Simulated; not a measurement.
# V2Ge2Sm2, HSE06: a self-consistent calculation at fixed positions

Program: an electronic-structure code (development build), plane waves with its own PAW datasets. The cell is a known structure type with other elements put in, at an estimated volume. It was generated, and needn't be a real material.

## Input

Lengths are in Å, energies in eV and positions fractional. Keys for the starting density, mixing and convergence are left out.

```yaml
crystal:
  lattice:
    - [0.0, 4.07573013, 0.0]
    - [4.07573013, 0.0, 0.0]
    - [2.03786507, 2.03786507, -7.74478612]
  atoms:
    - { symbol: V, position: [0.5, 0.0, 0.0], spin: 1.4 }
    - { symbol: V, position: [0.0, 0.5, 0.0], spin: 1.4 }
    - { symbol: Ge, position: [0.134, 0.134, 0.732] }
    - { symbol: Ge, position: [0.866, 0.866, 0.268] }
    - { symbol: Sm, position: [0.323, 0.323, 0.354], spin: 3.5 }
    - { symbol: Sm, position: [0.677, 0.677, 0.646], spin: 3.5 }
  symmetry: { detect: false, time_reversal: true }
kpoints:
  mp_grid: { grid: [3, 3, 1], shift: [0, 0, 0] }
magnetization:
  spin_polarized: true
scf:
  occupations: { method: fermi_dirac }
hamiltonian:
  pseudopotentials: { kind: paw }
  xc: hse06
basis:
  ecutwfc: 420
```

## Result

The hybrid ran on the mesh above. Its free energy and density were then corrected to a 5×5×3 mesh, by adding the change that a PBE run showed between the two meshes.

- Free energy: -30910.0137 eV per cell, -5151.6689 eV per atom (its zero depends on the PAW datasets)
- Valence electrons: 86
- k-points at the start of the run: 5
- Spin: collinear
- Total spin moment of the cell: about 10.3 μB

Electrons near each atom are the smooth valence density's integral over a sphere (radii in Å: V 1.40, Ge 1.40, Sm 1.40). The spheres may overlap, only waves up to 11 Å⁻¹ are summed, and the values aren't ionic charges. The spin moments are the program's own, from other spheres that don't overlap.

| Atom | Electrons | Spin moment, μB |
|---|---|---|
| V 1 | 11.80 | 2.42 |
| V 2 | 11.82 | -2.56 |
| Ge 3 | 13.14 | -0.04 |
| Ge 4 | 13.14 | -0.04 |
| Sm 5 | 13.62 | 5.13 |
| Sm 6 | 13.62 | 5.13 |

Long-wave Fourier components of the smooth valence density, as its integral over the cell times exp(-iG·r), in electrons:

| h k l | d, Å | Re | Im |
|---|---|---|---|
| 0 0 1 | 7.745 | 3.75 | 0.00 |
| 0 1 1 | 3.942 | 5.27 | 0.00 |
| 1 0 1 | 3.942 | 5.28 | 0.00 |
| 0 1 0 | 3.942 | 5.26 | 0.00 |
| 1 0 0 | 3.942 | 5.27 | 0.00 |
| 0 0 2 | 3.872 | -7.71 | 0.00 |
| 0 1 2 | 3.199 | 1.26 | 0.00 |
| 1 0 2 | 3.199 | 1.30 | 0.00 |
| 0 1 -1 | 3.199 | 1.25 | 0.00 |
| 1 0 -1 | 3.199 | 1.30 | 0.00 |
| 1 1 1 | 2.882 | 19.4 | 0.00 |
| 1 -1 0 | 2.882 | 19.3 | 0.00 |
| 1 1 2 | 2.701 | -26.7 | 0.01 |
| 1 -1 1 | 2.701 | -26.7 | -0.01 |

This state isn't known to be the ground state. A hybrid can settle in a wrong state on a partly filled d or f shell, so these values are doubtful.
